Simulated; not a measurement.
# HoAs, r2SCAN +U: a self-consistent calculation at fixed positions

Program: an electronic-structure code (development build), plane waves with its own PAW datasets. The cell is a known structure type with other elements put in, then strained and with its atoms displaced. It was generated, and needn't be a real material.

## Input

Lengths are in Å, energies in eV and positions fractional. Keys for the starting density, mixing and convergence are left out.

```yaml
crystal:
  lattice:
    - [-0.048402, 2.725755, 2.800648]
    - [2.929113, -0.09156, 2.843806]
    - [2.856071, 2.69587, -0.018518]
  atoms:
    - { symbol: Ho, position: [0.00209, 0.012868, 0.989285] }
    - { symbol: As, position: [0.558957, 0.511091, 0.500452] }
kpoints:
  mp_grid: { grid: [6, 5, 6], shift: [0.0, 0.5, 0.5] }
magnetization:
  spin_polarized: false
scf:
  occupations: { method: fermi_dirac }
hamiltonian:
  pseudopotentials: { kind: paw }
  xc: r2scan
  hubbard:
    projectors: all-electron-ortho-atomic
    sites: [{ species: Ho, l: f, u: 7.44, j: 0.41 }]
basis:
  ecutwfc: 500
```

## Result

- Free energy: -16193.7461 eV per cell, -8096.8731 eV per atom (its zero depends on the PAW datasets)
- Energy extrapolated to zero smearing: -16193.7394 eV per cell
- Valence electrons: 36
- k-points at the start of the run: 90
- Spin: not polarised

Electrons near each atom are the smooth valence density's integral over a sphere (radii in Å: Ho 1.40, As 1.40). The spheres may overlap, only waves up to 11 Å⁻¹ are summed, and the values aren't ionic charges.

| Atom | Electrons |
|---|---|
| Ho 1 | 18.87 |
| As 2 | 14.43 |

Eigenvalues of the Hubbard occupation matrices (for one spin):

- Ho 1 4f: 0.01 0.04 1.00 1.00 1.00 1.00 1.00

Long-wave Fourier components of the smooth valence density, as its integral over the cell times exp(-iG·r), in electrons:

| h k l | d, Å | Re | Im |
|---|---|---|---|
| 0 1 0 | 3.351 | 3.46 | -0.41 |
| 1 0 0 | 3.283 | 4.18 | 3.74 |
| 0 0 1 | 3.239 | 3.39 | 0.98 |
| 1 1 1 | 3.208 | 4.43 | 4.20 |
| 0 1 1 | 2.915 | 23.1 | -0.90 |
| 1 1 0 | 2.831 | 21.6 | -5.38 |
| 1 0 1 | 2.754 | 21.4 | -2.83 |
| 1 -1 0 | 2.046 | 16.4 | -1.53 |
| 1 2 1 | 2.039 | 15.8 | -4.58 |
| 1 0 -1 | 2.023 | 16.1 | -3.34 |
| 0 1 -1 | 1.996 | 16.2 | -1.83 |
| 1 1 2 | 1.960 | 15.3 | -2.64 |
| 2 1 1 | 1.953 | 13.7 | -5.39 |
| 0 2 1 | 1.773 | 1.71 | 0.14 |

This state isn't known to be the ground state.
